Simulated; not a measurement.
# HoSn3, PBE +U: a self-consistent calculation at fixed positions

Program: an electronic-structure code (development build), plane waves with its own PAW datasets. The cell is strained, with displaced atoms. It was generated, and needn't be a real material.

## Input

Lengths are in Å, energies in eV and positions fractional. Keys for the starting density, mixing and convergence are left out.

```yaml
crystal:
  lattice:
    - [4.653349, 1.1e-05, -6.1e-05]
    - [1.1e-05, 4.65333, -2.0e-06]
    - [-6.1e-05, -2.0e-06, 4.653307]
  atoms:
    - { symbol: Ho, position: [0.004286, 0.014986, 0.994996] }
    - { symbol: Sn, position: [0.967081, 0.511402, 0.515746] }
    - { symbol: Sn, position: [0.496139, 0.002793, 0.517425] }
    - { symbol: Sn, position: [0.51059, 0.517702, 0.99421] }
kpoints:
  mp_grid: { grid: [4, 4, 4], shift: [0.0, 0.0, 0.0] }
magnetization:
  spin_polarized: true
scf:
  occupations: { method: fermi_dirac, width: 0.0241 }
hamiltonian:
  pseudopotentials: { kind: paw }
  xc: pbe
  hubbard:
    projectors: all-electron-ortho-atomic
    sites: [{ species: Ho, l: f, u_eff: 4.99 }]
basis:
  ecutwfc: 420
```

## Result

- Free energy: -29392.8787 eV per cell, -7348.2197 eV per atom (its zero depends on the PAW datasets)
- Energy extrapolated to zero smearing: -29392.8756 eV per cell
- Valence electrons: 63
- k-points at the start of the run: 36
- Spin: collinear
- Total spin moment of the cell: about 3.3 μB

Electrons near each atom are the smooth valence density's integral over a sphere (radii in Å: Ho 1.40, Sn 1.40). The spheres may overlap, only waves up to 11 Å⁻¹ are summed, and the values aren't ionic charges. The spin moments are the program's own, from other spheres that don't overlap.

| Atom | Electrons | Spin moment, μB |
|---|---|---|
| Ho 1 | 19.05 | 3.18 |
| Sn 2 | 12.24 | 0.02 |
| Sn 3 | 12.24 | 0.01 |
| Sn 4 | 12.24 | 0.01 |

Eigenvalues of the Hubbard occupation matrices (spin up; spin down):

- Ho 1 4f: 0.99 0.99 0.99 1.00 1.00 1.00 1.00; 0.00 0.00 0.00 0.94 0.95 0.97 0.98

Long-wave Fourier components of the smooth valence density, as its integral over the cell times exp(-iG·r), in electrons:

| h k l | d, Å | Re | Im |
|---|---|---|---|
| 1 0 0 | 4.653 | 6.01 | 2.21 |
| 0 1 0 | 4.653 | 6.23 | 0.18 |
| 0 0 1 | 4.653 | 6.32 | 3.19 |
| 1 0 -1 | 3.290 | 5.98 | -1.42 |
| 1 1 0 | 3.290 | 5.47 | -4.53 |
| 1 -1 0 | 3.290 | 5.94 | -1.42 |
| 0 1 -1 | 3.290 | 5.64 | -1.09 |
| 0 1 1 | 3.290 | 5.57 | -0.61 |
| 1 0 1 | 3.290 | 5.65 | -1.35 |
| 1 1 -1 | 2.687 | 34.0 | -0.91 |
| 1 -1 -1 | 2.687 | 34.0 | 4.32 |
| 1 1 1 | 2.687 | 34.4 | -2.63 |
| 1 -1 1 | 2.687 | 34.4 | 2.66 |
| 2 0 0 | 2.327 | 29.4 | 1.44 |

This state isn't known to be the ground state. An open f shell has many self-consistent states, and a run often ends in a higher one.
